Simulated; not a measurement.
# Ir2Eu4Si6, RPBE: a self-consistent calculation at fixed positions

Program: an electronic-structure code (development build), plane waves with its own PAW datasets. The cell is a known structure type with other elements put in, at an estimated volume. It was generated, and needn't be a real material.

## Input

Lengths are in Å, energies in eV and positions fractional. Keys for the starting density, mixing and convergence are left out.

```yaml
crystal:
  lattice:
    - [5.507471, 0.0, 0.0]
    - [-2.753736, 4.769614, 0.0]
    - [0.0, 0.0, 8.429335]
  atoms:
    - { symbol: Ir, position: [0.0, 0.0, 0.0] }
    - { symbol: Ir, position: [0.0, 0.0, 0.5] }
    - { symbol: Eu, position: [0.66667, 0.33333, 0.55235] }
    - { symbol: Eu, position: [0.33334, 0.66667, 0.05235] }
    - { symbol: Eu, position: [0.66667, 0.33333, 0.94765] }
    - { symbol: Eu, position: [0.33333, 0.66666, 0.44765] }
    - { symbol: Si, position: [0.3178, 0.1589, 0.25] }
    - { symbol: Si, position: [0.1589, 0.3178, 0.75] }
    - { symbol: Si, position: [0.8411, 0.1589, 0.25] }
    - { symbol: Si, position: [0.6822, 0.8411, 0.75] }
    - { symbol: Si, position: [0.8411, 0.6822, 0.25] }
    - { symbol: Si, position: [0.1589, 0.8411, 0.75] }
kpoints:
  mp_grid: { grid: [4, 4, 2], shift: [0.0, 0.0, 0.5] }
magnetization:
  spin_polarized: false
scf:
  occupations: { method: methfessel_paxton, width: 0.188 }
  lower_state_search: "off"
hamiltonian:
  pseudopotentials: { kind: paw }
  xc: rpbe
basis:
  ecutwfc: 420
```

## Result

- Free energy: -62819.8297 eV per cell, -5234.9858 eV per atom (its zero depends on the PAW datasets)
- Energy extrapolated to zero smearing: -62819.8091 eV per cell
- Valence electrons: 126
- k-points at the start of the run: 4
- Spin: not polarised

Electrons near each atom are the smooth valence density's integral over a sphere (radii in Å: Ir 1.40, Eu 1.40, Si 1.40). The spheres may overlap, only waves up to 11 Å⁻¹ are summed, and the values aren't ionic charges.

| Atom | Electrons |
|---|---|
| Ir 1 | 16.08 |
| Ir 2 | 16.08 |
| Eu 3 | 14.89 |
| Eu 4 | 14.89 |
| Eu 5 | 14.89 |
| Eu 6 | 14.89 |
| Si 7 | 3.43 |
| Si 8 | 3.43 |
| Si 9 | 3.43 |
| Si 10 | 3.43 |
| Si 11 | 3.43 |
| Si 12 | 3.43 |

Long-wave Fourier components of the smooth valence density, as its integral over the cell times exp(-iG·r), in electrons:

| h k l | d, Å | Re | Im |
|---|---|---|---|
| 0 1 0 | 4.770 | 4.27 | 0.00 |
| 1 0 0 | 4.770 | 4.27 | 0.00 |
| 1 -1 0 | 4.770 | 4.27 | 0.00 |
| 0 0 2 | 4.215 | 52.1 | 0.00 |
| 0 1 1 | 4.151 | 10.5 | 0.00 |
| 0 1 -1 | 4.151 | -10.5 | 0.00 |
| 1 0 1 | 4.151 | -10.5 | 0.00 |
| 1 0 -1 | 4.151 | 10.5 | 0.00 |
| 1 -1 1 | 4.151 | 10.5 | 0.00 |
| 1 -1 -1 | 4.151 | -10.5 | 0.00 |
| 0 1 2 | 3.158 | 3.44 | 0.00 |
| 0 1 -2 | 3.158 | 3.44 | 0.00 |
| 1 0 2 | 3.158 | 3.44 | 0.00 |
| 1 0 -2 | 3.158 | 3.44 | 0.00 |

A later search on this cell and these settings reached a state 2.0 meV per atom lower, so the state above isn't the ground state.
